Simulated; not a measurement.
# Ni4K4, PBE: a self-consistent calculation at fixed positions

Program: an electronic-structure code (development build), plane waves with its own PAW datasets. The cell is a known structure type with other elements put in, at an estimated volume. It was generated, and needn't be a real material.

## Input

Lengths are in Å, energies in eV and positions fractional. Keys for the starting density, mixing and convergence are left out.

```yaml
crystal:
  lattice:
    - [6.090803, 0.0, 0.0]
    - [-0.304124, 6.240523, 0.0]
    - [-1.342176, -1.874895, 6.104224]
  atoms:
    - { symbol: Ni, position: [0.198, 0.101, 0.286] }
    - { symbol: Ni, position: [0.802, 0.899, 0.714] }
    - { symbol: K, position: [0.675, 0.794, 0.166] }
    - { symbol: K, position: [0.325, 0.206, 0.834] }
    - { symbol: Ni, position: [0.877, 0.303, 0.049] }
    - { symbol: Ni, position: [0.123, 0.697, 0.951] }
    - { symbol: K, position: [0.281, 0.653, 0.489] }
    - { symbol: K, position: [0.719, 0.347, 0.511] }
kpoints:
  mp_grid: { grid: [3, 3, 3], shift: [0.5, 0.5, 0.5] }
magnetization:
  spin_polarized: false
scf:
  occupations: { method: fermi_dirac }
  lower_state_search: "off"
hamiltonian:
  pseudopotentials: { kind: paw }
  xc: pbe
basis:
  ecutwfc: 420
```

## Result

- Free energy: -29503.1509 eV per cell, -3687.8939 eV per atom (its zero depends on the PAW datasets)
- Energy extrapolated to zero smearing: -29502.8699 eV per cell
- Valence electrons: 108
- k-points at the start of the run: 14
- Spin: not polarised

Electrons near each atom are the smooth valence density's integral over a sphere (radii in Å: Ni 1.38, K 1.40). The spheres may overlap, only waves up to 11 Å⁻¹ are summed, and the values aren't ionic charges.

| Atom | Electrons |
|---|---|
| Ni 1 | 17.11 |
| Ni 2 | 17.11 |
| K 3 | 7.85 |
| K 4 | 7.85 |
| Ni 5 | 17.09 |
| Ni 6 | 17.09 |
| K 7 | 7.87 |
| K 8 | 7.87 |

Long-wave Fourier components of the smooth valence density, as its integral over the cell times exp(-iG·r), in electrons:

| h k l | d, Å | Re | Im |
|---|---|---|---|
| 0 0 1 | 6.104 | 17.0 | 0.00 |
| 0 1 0 | 5.965 | 11.6 | 0.00 |
| 1 0 0 | 5.923 | 25.0 | 0.00 |
| 0 1 -1 | 5.076 | 9.54 | 0.00 |
| 1 0 -1 | 4.839 | 32.4 | 0.00 |
| 1 -1 0 | 4.461 | -1.83 | 0.00 |
| 1 1 -1 | 4.047 | 35.5 | 0.00 |
| 1 1 0 | 3.985 | 2.78 | 0.00 |
| 1 0 1 | 3.836 | 4.97 | 0.00 |
| 0 1 1 | 3.751 | -21.6 | 0.00 |
| 1 -1 1 | 3.686 | -23.3 | 0.00 |
| 1 -1 -1 | 3.523 | -13.0 | 0.00 |
| 0 1 -2 | 3.113 | -34.4 | 0.00 |
| 0 2 -1 | 3.057 | -6.91 | 0.00 |

This state isn't known to be the ground state.
